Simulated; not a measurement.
# BeCrSb2In4, PBE: a self-consistent calculation at fixed positions

Program: an electronic-structure code (development build), plane waves with its own PAW datasets. The cell is a crystal's, with a point defect. It was generated, and needn't be a real material.

## Input

Lengths are in Å, energies in eV and positions fractional. Keys for the starting density, mixing and convergence are left out.

```yaml
crystal:
  lattice:
    - [4.379821, -0.004174, -0.018803]
    - [2.194929, -5.261336, -0.018466]
    - [0.031531, -0.012645, -7.320944]
  atoms:
    - { symbol: Be, position: [0.770409, 0.352249, 0.742106] }
    - { symbol: Cr, position: [0.15149, 0.633109, 0.246164] }
    - { symbol: Sb, position: [0.04341, 0.899283, 0.767014] }
    - { symbol: Sb, position: [0.875421, 0.170312, 0.245355] }
    - { symbol: In, position: [0.421811, 0.274383, 0.907726] }
    - { symbol: In, position: [0.723963, 0.712849, 0.459588] }
    - { symbol: In, position: [0.619276, 0.685915, 0.060776] }
    - { symbol: In, position: [0.340609, 0.342324, 0.563505] }
kpoints:
  mp_grid: { grid: [5, 4, 3], shift: [0.5, 0.5, 0.0] }
magnetization:
  spin_polarized: false
scf:
  occupations: { method: fermi_dirac }
  lower_state_search: "off"
hamiltonian:
  pseudopotentials: { kind: paw }
  xc: pbe
basis:
  ecutwfc: 420
```

## Result

- Free energy: -38824.5713 eV per cell, -4853.0714 eV per atom (its zero depends on the PAW datasets)
- Energy extrapolated to zero smearing: -38824.4474 eV per cell
- Valence electrons: 98
- k-points at the start of the run: 30
- Spin: not polarised

Electrons near each atom are the smooth valence density's integral over a sphere (radii in Å: Be 1.31, Cr 1.40, Sb 1.40, In 1.40). The spheres may overlap, only waves up to 11 Å⁻¹ are summed, and the values aren't ionic charges.

| Atom | Electrons |
|---|---|
| Be 1 | 2.18 |
| Cr 2 | 13.45 |
| Sb 3 | 13.08 |
| Sb 4 | 13.00 |
| In 5 | 11.72 |
| In 6 | 11.66 |
| In 7 | 11.61 |
| In 8 | 11.69 |

Long-wave Fourier components of the smooth valence density, as its integral over the cell times exp(-iG·r), in electrons:

| h k l | d, Å | Re | Im |
|---|---|---|---|
| 0 0 1 | 7.321 | 0.60 | -7.76 |
| 0 1 0 | 5.259 | -7.19 | 5.18 |
| 0 1 1 | 4.278 | 10.2 | 8.91 |
| 0 1 -1 | 4.264 | -3.69 | -10.3 |
| 1 1 0 | 4.046 | 5.02 | 15.8 |
| 1 0 0 | 4.040 | 3.11 | 0.08 |
| 0 0 2 | 3.660 | -8.03 | 0.96 |
| 1 1 1 | 3.555 | 0.13 | -5.87 |
| 1 0 1 | 3.547 | 4.62 | -6.55 |
| 1 0 -1 | 3.528 | -15.0 | 6.91 |
| 1 1 -1 | 3.527 | 14.1 | -2.50 |
| 0 1 2 | 3.009 | -9.39 | 4.89 |
| 0 1 -2 | 2.999 | -13.9 | -4.52 |
| 1 2 0 | 2.740 | 22.8 | -10.8 |

This state isn't known to be the ground state.
